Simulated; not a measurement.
# Ge2Be6, PBE: a self-consistent calculation at fixed positions

Program: an electronic-structure code (development build), plane waves with its own PAW datasets. The cell is a known structure type with other elements put in, then strained and with its atoms displaced. It was generated, and needn't be a real material.

## Input

Lengths are in Å, energies in eV and positions fractional. Keys for the starting density, mixing and convergence are left out.

```yaml
crystal:
  lattice:
    - [4.19983, -0.082498, 0.000135]
    - [-0.082498, 4.205635, -0.070411]
    - [0.000135, -0.070411, 4.293195]
  atoms:
    - { symbol: Ge, position: [0.042406, 0.988086, 0.956451] }
    - { symbol: Ge, position: [0.506102, 0.512558, 0.506417] }
    - { symbol: Be, position: [0.237831, 0.003581, 0.524284] }
    - { symbol: Be, position: [0.540554, 0.757748, 0.006732] }
    - { symbol: Be, position: [0.712062, 0.962314, 0.503302] }
    - { symbol: Be, position: [0.519696, 0.245681, 0.001452] }
    - { symbol: Be, position: [0.980182, 0.48703, 0.735695] }
    - { symbol: Be, position: [0.961697, 0.505342, 0.25631] }
kpoints:
  mp_grid: { grid: [4, 4, 4], shift: [0.5, 0.0, 0.0] }
magnetization:
  spin_polarized: false
scf:
  occupations: { method: fermi_dirac }
  lower_state_search: "off"
hamiltonian:
  pseudopotentials: { kind: paw }
  xc: pbe
basis:
  ecutwfc: 420
```

## Result

- Free energy: -9141.8795 eV per cell, -1142.7349 eV per atom (its zero depends on the PAW datasets)
- Energy extrapolated to zero smearing: -9141.8467 eV per cell
- Valence electrons: 40
- k-points at the start of the run: 32
- Spin: not polarised

Electrons near each atom are the smooth valence density's integral over a sphere (radii in Å: Ge 1.40, Be 1.31). The spheres may overlap, only waves up to 11 Å⁻¹ are summed, and the values aren't ionic charges.

| Atom | Electrons |
|---|---|
| Ge 1 | 13.63 |
| Ge 2 | 13.69 |
| Be 3 | 2.47 |
| Be 4 | 2.38 |
| Be 5 | 2.46 |
| Be 6 | 2.32 |
| Be 7 | 2.38 |
| Be 8 | 2.28 |

Long-wave Fourier components of the smooth valence density, as its integral over the cell times exp(-iG·r), in electrons:

| h k l | d, Å | Re | Im |
|---|---|---|---|
| 0 0 1 | 4.291 | -0.57 | 3.71 |
| 0 1 0 | 4.202 | 0.09 | 1.95 |
| 1 0 0 | 4.197 | -0.58 | -1.73 |
| 0 1 -1 | 3.053 | 18.2 | -2.62 |
| 1 -1 0 | 3.030 | 17.8 | -3.11 |
| 1 0 -1 | 3.002 | 16.7 | -4.81 |
| 1 0 1 | 2.999 | 18.4 | -0.39 |
| 0 1 1 | 2.954 | 17.7 | 2.12 |
| 1 1 0 | 2.913 | 17.3 | -3.29 |
| 1 -1 1 | 2.502 | 0.02 | -0.61 |
| 1 -1 -1 | 2.448 | -1.49 | -5.63 |
| 1 1 -1 | 2.437 | -0.80 | -3.09 |
| 1 1 1 | 2.384 | 0.24 | 2.07 |
| 0 0 2 | 2.146 | 14.7 | 3.29 |

This state isn't known to be the ground state.
